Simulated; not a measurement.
# PdRb2Br6Li4Ge2Zr, a composed functional: a self-consistent calculation at fixed positions

Program: an electronic-structure code (development build), plane waves with its own PAW datasets. The cell is a stack of two films. It was generated, and needn't be a real material.

## Input

Lengths are in Å, energies in eV and positions fractional. Keys for the starting density, mixing and convergence are left out.

```yaml
crystal:
  lattice:
    - [5.894754, -0.008469, -0.031463]
    - [2.938509, 6.263979, -0.111949]
    - [-0.055701, -0.162667, 10.686156]
  atoms:
    - { symbol: Pd, position: [0.815522, 0.039741, 0.56876] }
    - { symbol: Rb, position: [0.810648, 0.047058, 0.080587] }
    - { symbol: Rb, position: [0.482431, 0.716767, 0.408586] }
    - { symbol: Br, position: [0.324872, 0.044229, 0.084584] }
    - { symbol: Br, position: [0.820406, 0.543802, 0.082257] }
    - { symbol: Br, position: [0.9784, 0.716829, 0.406469] }
    - { symbol: Br, position: [0.495292, 0.212883, 0.404972] }
    - { symbol: Br, position: [0.990669, 0.213974, 0.408224] }
    - { symbol: Br, position: [0.308996, 0.55038, 0.084066] }
    - { symbol: Li, position: [0.393097, 0.453078, 0.86712] }
    - { symbol: Li, position: [0.212977, 0.812924, 0.689262] }
    - { symbol: Li, position: [0.188304, 0.855491, 0.909869] }
    - { symbol: Li, position: [0.985661, 0.276139, 0.954027] }
    - { symbol: Ge, position: [0.609977, 0.029649, 0.821305] }
    - { symbol: Ge, position: [0.992423, 0.250778, 0.740487] }
    - { symbol: Zr, position: [0.799003, 0.63624, 0.78315] }
kpoints:
  mp_grid: { grid: [4, 3, 2], shift: [0.0, 0.0, 0.0] }
magnetization:
  spin_polarized: false
scf:
  occupations: { method: fermi_dirac, width: 0.1068 }
  lower_state_search: "off"
hamiltonian:
  pseudopotentials: { kind: paw }
  xc: { exchange: r2scan, correlation: pbesol }
basis:
  ecutwfc: 500
```

## Result

- Free energy: -44004.2417 eV per cell, -2750.2651 eV per atom (its zero depends on the PAW datasets)
- Energy extrapolated to zero smearing: -44004.1134 eV per cell
- Valence electrons: 130
- k-points at the start of the run: 14
- Spin: not polarised

Electrons near each atom are the smooth valence density's integral over a sphere (radii in Å: Pd 1.40, Rb 1.40, Br 1.40, Li 1.40, Ge 1.40, Zr 1.40). The spheres may overlap, only waves up to 11 Å⁻¹ are summed, and the values aren't ionic charges.

| Atom | Electrons |
|---|---|
| Pd 1 | 17.17 |
| Rb 2 | 7.57 |
| Rb 3 | 7.53 |
| Br 4 | 6.24 |
| Br 5 | 6.14 |
| Br 6 | 6.18 |
| Br 7 | 6.10 |
| Br 8 | 6.06 |
| Br 9 | 6.14 |
| Li 10 | 2.71 |
| Li 11 | 2.60 |
| Li 12 | 2.68 |
| Li 13 | 3.41 |
| Ge 14 | 12.81 |
| Ge 15 | 12.93 |
| Zr 16 | 10.02 |

Long-wave Fourier components of the smooth valence density, as its integral over the cell times exp(-iG·r), in electrons:

| h k l | d, Å | Re | Im |
|---|---|---|---|
| 0 0 1 | 10.682 | -1.59 | 21.4 |
| 0 1 0 | 6.266 | 22.7 | -9.44 |
| 0 1 -1 | 5.478 | -17.3 | -9.24 |
| 0 0 2 | 5.341 | 3.37 | 5.66 |
| 1 0 0 | 5.340 | 12.9 | 26.8 |
| 0 1 1 | 5.334 | -1.52 | 11.6 |
| 1 1 0 | 5.328 | 0.44 | 4.51 |
| 1 1 -1 | 4.811 | -13.5 | 0.43 |
| 1 0 1 | 4.783 | -23.2 | 1.36 |
| 1 0 -1 | 4.770 | 9.87 | -17.8 |
| 1 1 1 | 4.725 | -9.51 | -12.2 |
| 0 1 -2 | 4.128 | 12.0 | 9.46 |
| 0 1 2 | 4.005 | 2.25 | -3.81 |
| 1 1 -2 | 3.815 | 11.8 | 26.5 |

This state isn't known to be the ground state.
